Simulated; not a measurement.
# S6Cl6B2, r2SCAN: a self-consistent calculation at fixed positions

Program: an electronic-structure code (development build), plane waves with its own PAW datasets. The cell is a known structure type with other elements put in, at an estimated volume. It was generated, and needn't be a real material.

## Input

Lengths are in Å, energies in eV and positions fractional. Keys for the starting density, mixing and convergence are left out.

```yaml
crystal:
  lattice:
    - [5.378929, 0.0, 0.0]
    - [0.0, 9.58307, 0.0]
    - [-0.934791, 0.0, 6.543599]
  atoms:
    - { symbol: S, position: [0.6772, 0.25, 0.4384] }
    - { symbol: S, position: [0.3228, 0.75, 0.5616] }
    - { symbol: Cl, position: [0.7298, 0.5553, 0.329] }
    - { symbol: Cl, position: [0.2702, 0.0553, 0.671] }
    - { symbol: Cl, position: [0.2702, 0.4447, 0.671] }
    - { symbol: Cl, position: [0.7298, 0.9447, 0.329] }
    - { symbol: B, position: [0.396, 0.25, 0.254] }
    - { symbol: B, position: [0.604, 0.75, 0.746] }
    - { symbol: S, position: [0.2461, 0.0858, 0.1722] }
    - { symbol: S, position: [0.7539, 0.5858, 0.8278] }
    - { symbol: S, position: [0.7539, 0.9142, 0.8278] }
    - { symbol: S, position: [0.2461, 0.4142, 0.1722] }
    - { symbol: Cl, position: [0.8232, 0.25, 0.9746] }
    - { symbol: Cl, position: [0.1768, 0.75, 0.0254] }
kpoints:
  mp_grid: { grid: [4, 2, 3], shift: [0.5, 0.5, 0.0] }
magnetization:
  spin_polarized: false
scf:
  occupations: { method: fermi_dirac }
  lower_state_search: "off"
hamiltonian:
  pseudopotentials: { kind: paw }
  xc: r2scan
basis:
  ecutwfc: 500
```

## Result

- Free energy: -12243.5960 eV per cell, -874.5426 eV per atom (its zero depends on the PAW datasets)
- Energy extrapolated to zero smearing: -12243.3237 eV per cell
- Valence electrons: 84
- k-points at the start of the run: 6
- Spin: not polarised

Electrons near each atom are the smooth valence density's integral over a sphere (radii in Å: S 1.32, Cl 1.28, B 1.15). The spheres may overlap, only waves up to 11 Å⁻¹ are summed, and the values aren't ionic charges.

| Atom | Electrons |
|---|---|
| S 1 | 5.09 |
| S 2 | 5.09 |
| Cl 3 | 5.95 |
| Cl 4 | 5.95 |
| Cl 5 | 5.95 |
| Cl 6 | 5.95 |
| B 7 | 3.33 |
| B 8 | 3.33 |
| S 9 | 5.06 |
| S 10 | 5.06 |
| S 11 | 5.06 |
| S 12 | 5.06 |
| Cl 13 | 5.96 |
| Cl 14 | 5.96 |

Long-wave Fourier components of the smooth valence density, as its integral over the cell times exp(-iG·r), in electrons:

| h k l | d, Å | Re | Im |
|---|---|---|---|
| 0 0 1 | 6.544 | 0.39 | 0.00 |
| 0 1 1 | 5.404 | -7.54 | 0.00 |
| 0 1 -1 | 5.404 | 7.54 | 0.00 |
| 1 0 0 | 5.325 | -4.96 | 0.00 |
| 0 2 0 | 4.792 | 0.97 | 0.00 |
| 1 1 0 | 4.655 | -1.28 | 0.00 |
| 1 -1 0 | 4.655 | 1.28 | 0.00 |
| 1 0 -1 | 4.450 | 6.45 | 0.00 |
| 1 1 -1 | 4.036 | -1.96 | 0.00 |
| 1 -1 -1 | 4.036 | 1.96 | 0.00 |
| 1 0 1 | 3.871 | 10.8 | 0.00 |
| 0 2 1 | 3.866 | -6.03 | 0.00 |
| 0 2 -1 | 3.866 | -6.03 | 0.00 |
| 1 1 1 | 3.589 | 5.41 | 0.00 |

This state isn't known to be the ground state.
